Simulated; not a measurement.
# Hf4Si4Rh4, a composed functional +U: a self-consistent calculation at fixed positions

Program: an electronic-structure code (development build), plane waves with its own PAW datasets. The cell is a known structure type with other elements put in, at an estimated volume. It was generated, and needn't be a real material.

## Input

Lengths are in Å, energies in eV and positions fractional. Keys for the starting density, mixing and convergence are left out.

```yaml
crystal:
  lattice:
    - [6.597311, 0.0, 0.0]
    - [0.0, 3.890104, 0.0]
    - [0.0, 0.0, 7.596448]
  atoms:
    - { symbol: Hf, position: [0.0274, 0.25, 0.1815] }
    - { symbol: Hf, position: [0.4726, 0.75, 0.6815] }
    - { symbol: Hf, position: [0.5274, 0.25, 0.3185] }
    - { symbol: Hf, position: [0.9726, 0.75, 0.8185] }
    - { symbol: Si, position: [0.7645, 0.25, 0.6312] }
    - { symbol: Si, position: [0.7355, 0.75, 0.1312] }
    - { symbol: Si, position: [0.2645, 0.25, 0.8688] }
    - { symbol: Si, position: [0.2355, 0.75, 0.3688] }
    - { symbol: Rh, position: [0.1426, 0.25, 0.559] }
    - { symbol: Rh, position: [0.3574, 0.75, 0.059] }
    - { symbol: Rh, position: [0.6426, 0.25, 0.941] }
    - { symbol: Rh, position: [0.8574, 0.75, 0.441] }
kpoints:
  mp_grid: { grid: [3, 5, 3], shift: [0.0, 0.0, 0.5] }
magnetization:
  spin_polarized: false
scf:
  occupations: { method: fermi_dirac }
  lower_state_search: "off"
hamiltonian:
  pseudopotentials: { kind: paw }
  xc: { exchange: r2scan, correlation: pbe }
  hubbard:
    projectors: all-electron-ortho-atomic
    sites: [{ species: Rh, l: d, u_eff: 1.25 }]
basis:
  ecutwfc: 500
```

## Result

- Free energy: -91148.1446 eV per cell, -7595.6787 eV per atom (its zero depends on the PAW datasets)
- Energy extrapolated to zero smearing: -91148.0085 eV per cell
- Valence electrons: 188
- k-points at the start of the run: 12
- Spin: not polarised

Electrons near each atom are the smooth valence density's integral over a sphere (radii in Å: Hf 1.40, Si 1.40, Rh 1.40). The spheres may overlap, only waves up to 11 Å⁻¹ are summed, and the values aren't ionic charges.

| Atom | Electrons |
|---|---|
| Hf 1 | 23.91 |
| Hf 2 | 23.91 |
| Hf 3 | 23.91 |
| Hf 4 | 23.91 |
| Si 5 | 3.82 |
| Si 6 | 3.82 |
| Si 7 | 3.82 |
| Si 8 | 3.82 |
| Rh 9 | 16.51 |
| Rh 10 | 16.51 |
| Rh 11 | 16.51 |
| Rh 12 | 16.51 |

Eigenvalues of the Hubbard occupation matrices (for one spin):

- Rh 9 4d: 0.81 0.82 0.83 0.83 0.89
- Rh 10 4d: 0.81 0.82 0.83 0.83 0.89
- Rh 11 4d: 0.81 0.82 0.83 0.83 0.89
- Rh 12 4d: 0.81 0.82 0.83 0.83 0.89

Long-wave Fourier components of the smooth valence density, as its integral over the cell times exp(-iG·r), in electrons:

| h k l | d, Å | Re | Im |
|---|---|---|---|
| 1 0 1 | 4.981 | 2.35 | 0.00 |
| 1 0 -1 | 4.981 | 2.35 | 0.00 |
| 0 0 2 | 3.798 | -14.9 | 0.00 |
| 0 1 1 | 3.462 | -46.8 | 0.00 |
| 0 1 -1 | 3.462 | 46.8 | 0.00 |
| 2 0 0 | 3.299 | 53.6 | 0.00 |
| 1 0 2 | 3.292 | -28.4 | 0.00 |
| 1 0 -2 | 3.292 | 28.4 | 0.00 |
| 1 1 1 | 3.066 | 23.7 | 0.00 |
| 1 1 -1 | 3.066 | 23.7 | 0.00 |
| 1 -1 1 | 3.066 | -23.7 | 0.00 |
| 1 -1 -1 | 3.066 | -23.7 | 0.00 |
| 2 0 1 | 3.026 | -6.67 | 0.00 |
| 2 0 -1 | 3.026 | 6.67 | 0.00 |

This state isn't known to be the ground state.
